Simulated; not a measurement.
# Al4Au2, a composed functional: a self-consistent calculation at fixed positions

Program: an electronic-structure code (development build), plane waves with its own PAW datasets. The cell is a crystal's, with a point defect. It was generated, and needn't be a real material.

## Input

Lengths are in Å, energies in eV and positions fractional. Keys for the starting density, mixing and convergence are left out.

```yaml
crystal:
  lattice:
    - [-3.181813, 6.162179, 3.042886]
    - [2.945849, -0.03472, 2.876363]
    - [2.963684, 2.998303, -0.052555]
  atoms:
    - { symbol: Al, position: [0.004824, 0.005237, 0.987451] }
    - { symbol: Au, position: [0.500725, 0.515006, 0.012549] }
    - { symbol: Al, position: [0.127479, 0.363662, 0.267868] }
    - { symbol: Al, position: [0.621987, 0.857582, 0.279678] }
    - { symbol: Al, position: [0.373906, 0.13476, 0.760168] }
    - { symbol: Au, position: [0.873431, 0.631251, 0.749452] }
kpoints:
  mp_grid: { grid: [3, 5, 5], shift: [0.0, 0.0, 0.0] }
magnetization:
  spin_polarized: false
scf:
  occupations: { method: tetrahedron }
  lower_state_search: "off"
hamiltonian:
  pseudopotentials: { kind: paw }
  xc: { exchange: r2scan, correlation: pbesol }
basis:
  ecutwfc: 500
```

## Result

- Free energy: -28525.4495 eV per cell, -4754.2416 eV per atom (its zero depends on the PAW datasets)
- Valence electrons: 50
- k-points at the start of the run: 38
- Spin: not polarised

Electrons near each atom are the smooth valence density's integral over a sphere (radii in Å: Al 1.40, Au 1.40). The spheres may overlap, only waves up to 11 Å⁻¹ are summed, and the values aren't ionic charges.

| Atom | Electrons |
|---|---|
| Al 1 | 2.48 |
| Au 2 | 18.27 |
| Al 3 | 2.12 |
| Al 4 | 2.17 |
| Al 5 | 2.21 |
| Au 6 | 18.00 |

Long-wave Fourier components of the smooth valence density, as its integral over the cell times exp(-iG·r), in electrons:

| h k l | d, Å | Re | Im |
|---|---|---|---|
| 1 0 0 | 7.136 | -4.54 | 10.7 |
| 1 0 1 | 3.633 | -21.6 | 9.87 |
| 2 0 0 | 3.568 | 14.1 | 12.3 |
| 0 1 1 | 3.554 | -21.3 | -6.19 |
| 0 1 0 | 3.525 | -20.8 | 10.3 |
| 0 0 1 | 3.468 | 13.7 | 11.4 |
| 1 -1 0 | 3.436 | 14.7 | -11.1 |
| 1 1 1 | 3.386 | 13.1 | -14.5 |
| 2 0 1 | 3.047 | -1.00 | -1.14 |
| 1 -1 -1 | 3.010 | -1.07 | 1.25 |
| 1 1 0 | 2.942 | -0.85 | -0.93 |
| 2 -1 0 | 2.793 | -2.61 | -8.15 |
| 1 0 -1 | 2.776 | -2.98 | -8.42 |
| 2 1 1 | 2.726 | -2.92 | -5.65 |

This state isn't known to be the ground state.
